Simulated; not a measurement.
# Cd2Cu2F8, a composed functional: a self-consistent calculation at fixed positions

Program: an electronic-structure code (development build), plane waves with its own PAW datasets. The cell is strained, with displaced atoms. It was generated, and needn't be a real material.

## Input

Lengths are in Å, energies in eV and positions fractional. Keys for the starting density, mixing and convergence are left out.

```yaml
crystal:
  lattice:
    - [0.031846, 5.297733, -0.148306]
    - [5.10745, 0.031846, 0.146351]
    - [2.427911, 2.80842, -5.196356]
  atoms:
    - { symbol: Cd, position: [0.218274, 0.280789, 0.512917] }
    - { symbol: Cd, position: [0.732679, 0.746533, 0.510263] }
    - { symbol: Cu, position: [0.497892, 0.026525, 0.965798] }
    - { symbol: Cu, position: [0.016688, 0.437303, 0.982481] }
    - { symbol: F, position: [0.780303, 0.283129, 0.787172] }
    - { symbol: F, position: [0.303452, 0.450402, 0.782452] }
    - { symbol: F, position: [0.472737, 0.947298, 0.722278] }
    - { symbol: F, position: [0.973941, 0.821136, 0.739561] }
    - { symbol: F, position: [0.703078, 0.583125, 0.244429] }
    - { symbol: F, position: [0.165642, 0.650791, 0.286716] }
    - { symbol: F, position: [0.056593, 0.184523, 0.287269] }
    - { symbol: F, position: [0.589424, 0.1112, 0.207172] }
kpoints:
  mp_grid: { grid: [4, 4, 4], shift: [0.0, 0.5, 0.5] }
magnetization:
  spin_polarized: false
scf:
  occupations: { method: gaussian, width: 0.2549 }
  lower_state_search: "off"
hamiltonian:
  pseudopotentials: { kind: paw }
  xc: { exchange: slater, correlation: lyp }
basis:
  ecutwfc: 420
```

## Result

- Free energy: -35447.1501 eV per cell, -2953.9292 eV per atom (its zero depends on the PAW datasets)
- Energy extrapolated to zero smearing: -35447.0323 eV per cell
- Valence electrons: 134
- k-points at the start of the run: 32
- Spin: not polarised

Electrons near each atom are the smooth valence density's integral over a sphere (radii in Å: Cd 1.40, Cu 1.40, F 0.96). The spheres may overlap, only waves up to 11 Å⁻¹ are summed, and the values aren't ionic charges.

| Atom | Electrons |
|---|---|
| Cd 1 | 18.78 |
| Cd 2 | 18.76 |
| Cu 3 | 19.75 |
| Cu 4 | 20.61 |
| F 5 | 6.83 |
| F 6 | 7.14 |
| F 7 | 6.72 |
| F 8 | 6.62 |
| F 9 | 6.63 |
| F 10 | 6.67 |
| F 11 | 6.66 |
| F 12 | 6.62 |

Long-wave Fourier components of the smooth valence density, as its integral over the cell times exp(-iG·r), in electrons:

| h k l | d, Å | Re | Im |
|---|---|---|---|
| 0 0 1 | 5.183 | -0.36 | 7.96 |
| 1 0 1 | 4.824 | -2.21 | -3.15 |
| 0 1 0 | 4.683 | -2.86 | -10.7 |
| 1 0 0 | 4.609 | 2.50 | 0.30 |
| 0 1 1 | 4.478 | 3.11 | -7.60 |
| 1 1 1 | 3.699 | -6.26 | -2.45 |
| 1 -1 0 | 3.646 | -8.23 | 12.3 |
| 1 -1 1 | 3.099 | -55.1 | -6.34 |
| 1 1 0 | 3.014 | -53.3 | 1.67 |
| 1 1 2 | 3.009 | -53.2 | -7.62 |
| 1 0 2 | 2.970 | 5.21 | 0.50 |
| 0 1 -1 | 2.939 | 2.04 | -15.1 |
| 1 -1 -1 | 2.877 | -50.3 | 1.75 |
| 1 0 -1 | 2.821 | -5.32 | 4.36 |

This state isn't known to be the ground state.
